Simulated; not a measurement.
# CaSnSi2O6, PBE: a self-consistent calculation at fixed positions

Program: an electronic-structure code (development build), plane waves with its own PAW datasets. The cell is a known structure type with other elements put in, then strained and with its atoms displaced. It was generated, and needn't be a real material.

## Input

Lengths are in Å, energies in eV and positions fractional. Keys for the starting density, mixing and convergence are left out.

```yaml
crystal:
  lattice:
    - [2.526649, 4.424409, -0.014293]
    - [-2.615012, 4.475426, -0.047489]
    - [-2.548933, 1.469455, 5.666166]
  atoms:
    - { symbol: Ca, position: [0.014512, 0.971672, 0.01013] }
    - { symbol: Sn, position: [0.500023, 0.997929, 0.501162] }
    - { symbol: Si, position: [0.234998, 0.514742, 0.720765] }
    - { symbol: Si, position: [0.742069, 0.496933, 0.274718] }
    - { symbol: O, position: [0.51706, 0.216296, 0.730628] }
    - { symbol: O, position: [0.272883, 0.785479, 0.722921] }
    - { symbol: O, position: [0.959085, 0.541962, 0.728071] }
    - { symbol: O, position: [0.474422, 0.79088, 0.276162] }
    - { symbol: O, position: [0.722863, 0.219738, 0.280367] }
    - { symbol: O, position: [0.055182, 0.435756, 0.282975] }
kpoints:
  mp_grid: { grid: [4, 5, 3], shift: [0.5, 0.0, 0.0] }
magnetization:
  spin_polarized: false
scf:
  occupations: { method: methfessel_paxton, width: 0.0467 }
  lower_state_search: "off"
hamiltonian:
  pseudopotentials: { kind: paw }
  xc: pbe
basis:
  ecutwfc: 420
```

## Result

- Free energy: -12518.2721 eV per cell, -1251.8272 eV per atom (its zero depends on the PAW datasets)
- Energy extrapolated to zero smearing: -12518.2721 eV per cell
- Valence electrons: 68
- k-points at the start of the run: 30
- Spin: not polarised

Electrons near each atom are the smooth valence density's integral over a sphere (radii in Å: Ca 1.40, Sn 1.40, Si 1.40, O 0.95). The spheres may overlap, only waves up to 11 Å⁻¹ are summed, and the values aren't ionic charges.

| Atom | Electrons |
|---|---|
| Ca 1 | 8.37 |
| Sn 2 | 12.53 |
| Si 3 | 9.16 |
| Si 4 | 8.75 |
| O 5 | 5.95 |
| O 6 | 5.92 |
| O 7 | 6.07 |
| O 8 | 5.98 |
| O 9 | 5.95 |
| O 10 | 5.97 |

Long-wave Fourier components of the smooth valence density, as its integral over the cell times exp(-iG·r), in electrons:

| h k l | d, Å | Re | Im |
|---|---|---|---|
| 0 0 1 | 5.692 | -9.99 | -0.27 |
| 0 1 1 | 4.323 | -5.36 | 0.54 |
| 1 1 0 | 4.320 | -4.88 | 0.20 |
| 1 0 0 | 4.277 | -5.22 | -1.37 |
| 0 1 0 | 4.003 | 7.87 | 0.69 |
| 1 1 1 | 3.924 | 6.49 | 0.14 |
| 1 0 -1 | 3.914 | 7.57 | -0.43 |
| 1 1 -1 | 3.102 | 22.6 | 1.41 |
| 1 0 1 | 3.075 | 21.2 | -0.41 |
| 0 1 2 | 3.066 | 22.2 | 0.53 |
| 0 0 2 | 2.846 | -13.7 | 0.23 |
| 0 1 -1 | 2.742 | 1.32 | 1.50 |
| 1 0 -2 | 2.696 | 1.49 | 0.60 |
| 1 1 2 | 2.691 | 0.86 | -0.44 |

This state isn't known to be the ground state.
